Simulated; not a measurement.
# Ca3Al7Ag2Be, a composed functional: a self-consistent calculation at fixed positions

Program: an electronic-structure code (development build), plane waves with its own PAW datasets. The cell is a crystal's, with a point defect. It was generated, and needn't be a real material.

## Input

Lengths are in Å, energies in eV and positions fractional. Keys for the starting density, mixing and convergence are left out.

```yaml
crystal:
  lattice:
    - [3.139704, 5.092081, 0.025742]
    - [-2.85993, 4.930553, -0.097997]
    - [0.103556, -3.40723, 9.143241]
  atoms:
    - { symbol: Ca, position: [0.137897, 0.143265, 0.427367] }
    - { symbol: Ca, position: [0.854598, 0.848373, 0.569584] }
    - { symbol: Al, position: [0.583936, 0.57529, 0.256161] }
    - { symbol: Al, position: [0.091316, 0.576943, 0.248225] }
    - { symbol: Al, position: [0.580697, 0.080859, 0.251049] }
    - { symbol: Al, position: [0.906101, 0.422987, 0.748951] }
    - { symbol: Al, position: [0.404723, 0.437561, 0.750129] }
    - { symbol: Al, position: [0.415907, 0.921073, 0.751368] }
    - { symbol: Al, position: [0.502712, 0.493499, 0.503057] }
    - { symbol: Ca, position: [0.012053, 0.008259, 0.00324] }
    - { symbol: Ag, position: [0.339246, 0.337868, 0.014763] }
    - { symbol: Ag, position: [0.665123, 0.656607, 0.990268] }
    - { symbol: Be, position: [0.934629, 0.724708, 0.777418] }
kpoints:
  mp_grid: { grid: [4, 4, 2], shift: [0.0, 0.0, 0.5] }
magnetization:
  spin_polarized: false
scf:
  occupations: { method: methfessel_paxton, width: 0.2547 }
  lower_state_search: "off"
hamiltonian:
  pseudopotentials: { kind: paw }
  xc: { exchange: { pbe: 0.33, slater: 0.67 }, correlation: pbe }
basis:
  ecutwfc: 420
```

## Result

- Free energy: -23922.8964 eV per cell, -1840.2228 eV per atom (its zero depends on the PAW datasets)
- Energy extrapolated to zero smearing: -23922.8907 eV per cell
- Valence electrons: 91
- k-points at the start of the run: 16
- Spin: not polarised

Electrons near each atom are the smooth valence density's integral over a sphere (radii in Å: Ca 1.40, Al 1.40, Ag 1.40, Be 1.31). The spheres may overlap, only waves up to 11 Å⁻¹ are summed, and the values aren't ionic charges.

| Atom | Electrons |
|---|---|
| Ca 1 | 8.44 |
| Ca 2 | 8.59 |
| Al 3 | 1.94 |
| Al 4 | 1.91 |
| Al 5 | 1.93 |
| Al 6 | 2.32 |
| Al 7 | 1.97 |
| Al 8 | 1.93 |
| Al 9 | 1.97 |
| Ca 10 | 8.44 |
| Ag 11 | 18.05 |
| Ag 12 | 18.04 |
| Be 13 | 2.32 |

Long-wave Fourier components of the smooth valence density, as its integral over the cell times exp(-iG·r), in electrons:

| h k l | d, Å | Re | Im |
|---|---|---|---|
| 0 0 1 | 9.112 | 26.3 | 0.88 |
| 1 0 0 | 5.202 | -2.84 | 0.38 |
| 1 1 -1 | 4.938 | -2.49 | 0.09 |
| 0 1 0 | 4.898 | -5.36 | 0.97 |
| 1 0 -1 | 4.869 | -9.59 | -1.80 |
| 0 1 -1 | 4.779 | -8.88 | -0.27 |
| 1 1 0 | 4.676 | -10.8 | -0.04 |
| 0 0 2 | 4.556 | 39.1 | -0.59 |
| 1 0 1 | 4.233 | -21.3 | 0.52 |
| 1 1 -2 | 4.070 | -19.7 | -2.27 |
| 0 1 1 | 3.963 | -22.2 | -1.01 |
| 0 1 -2 | 3.781 | -6.92 | -1.72 |
| 1 0 -2 | 3.740 | -7.27 | -0.95 |
| 1 1 1 | 3.662 | -6.89 | -1.36 |

This state isn't known to be the ground state.
